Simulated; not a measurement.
# EuRbO2, r2SCAN50: a self-consistent calculation at fixed positions

Program: an electronic-structure code (development build), plane waves with its own PAW datasets. The cell is strained, with displaced atoms. It was generated, and needn't be a real material.

## Input

Lengths are in Å, energies in eV and positions fractional. Keys for the starting density, mixing and convergence are left out.

```yaml
crystal:
  lattice:
    - [3.530788, 0.012707, 0.006772]
    - [-1.754389, 3.006861, -0.024706]
    - [-1.749385, 0.953184, 6.725]
  atoms:
    - { symbol: Eu, position: [0.503407, 0.473011, 0.511285], spin: 7.0 }
    - { symbol: Rb, position: [0.963515, 0.942438, 0.969856] }
    - { symbol: O, position: [0.231813, 0.764498, 0.655933] }
    - { symbol: O, position: [0.795107, 0.207699, 0.314087] }
kpoints:
  mp_grid: { grid: [6, 6, 3], shift: [0, 0, 0] }
magnetization:
  spin_polarized: true
scf:
  occupations: { method: gaussian, width: 0.1311 }
hamiltonian:
  pseudopotentials: { kind: paw }
  xc: r2scan50
basis:
  ecutwfc: 500
```

## Result

- Free energy: -13193.5574 eV per cell, -3298.3894 eV per atom (its zero depends on the PAW datasets)
- Energy extrapolated to zero smearing: -13193.5574 eV per cell
- Valence electrons: 38
- k-points at the start of the run: 56
- Spin: collinear
- Total spin moment of the cell: about 6.0 μB

Electrons near each atom are the smooth valence density's integral over a sphere (radii in Å: Eu 1.40, Rb 1.40, O 0.95). The spheres may overlap, only waves up to 11 Å⁻¹ are summed, and the values aren't ionic charges. The spin moments are the program's own, from other spheres that don't overlap.

| Atom | Electrons | Spin moment, μB |
|---|---|---|
| Eu 1 | 14.74 | 5.88 |
| Rb 2 | 7.49 | 0.00 |
| O 3 | 5.82 | -0.03 |
| O 4 | 5.69 | -0.04 |

Long-wave Fourier components of the smooth valence density, as its integral over the cell times exp(-iG·r), in electrons:

| h k l | d, Å | Re | Im |
|---|---|---|---|
| 0 0 1 | 6.735 | -13.0 | 1.80 |
| 0 0 2 | 3.368 | 9.33 | -0.77 |
| 1 0 0 | 3.020 | -3.61 | 0.99 |
| 1 -1 -1 | 2.998 | -4.40 | -0.46 |
| 0 1 0 | 2.986 | -3.80 | 0.04 |
| 1 0 -1 | 2.928 | 4.71 | 2.18 |
| 1 -1 0 | 2.916 | 4.72 | -0.84 |
| 0 1 1 | 2.877 | 4.03 | 1.41 |
| 1 0 1 | 2.611 | 17.9 | 0.67 |
| 0 1 -1 | 2.603 | 18.0 | 2.52 |
| 1 -1 -2 | 2.591 | 17.6 | -4.46 |
| 1 0 -2 | 2.442 | 0.64 | -2.87 |
| 1 -1 1 | 2.440 | 1.46 | 1.71 |
| 0 1 2 | 2.400 | -0.10 | 3.25 |

This state isn't known to be the ground state.
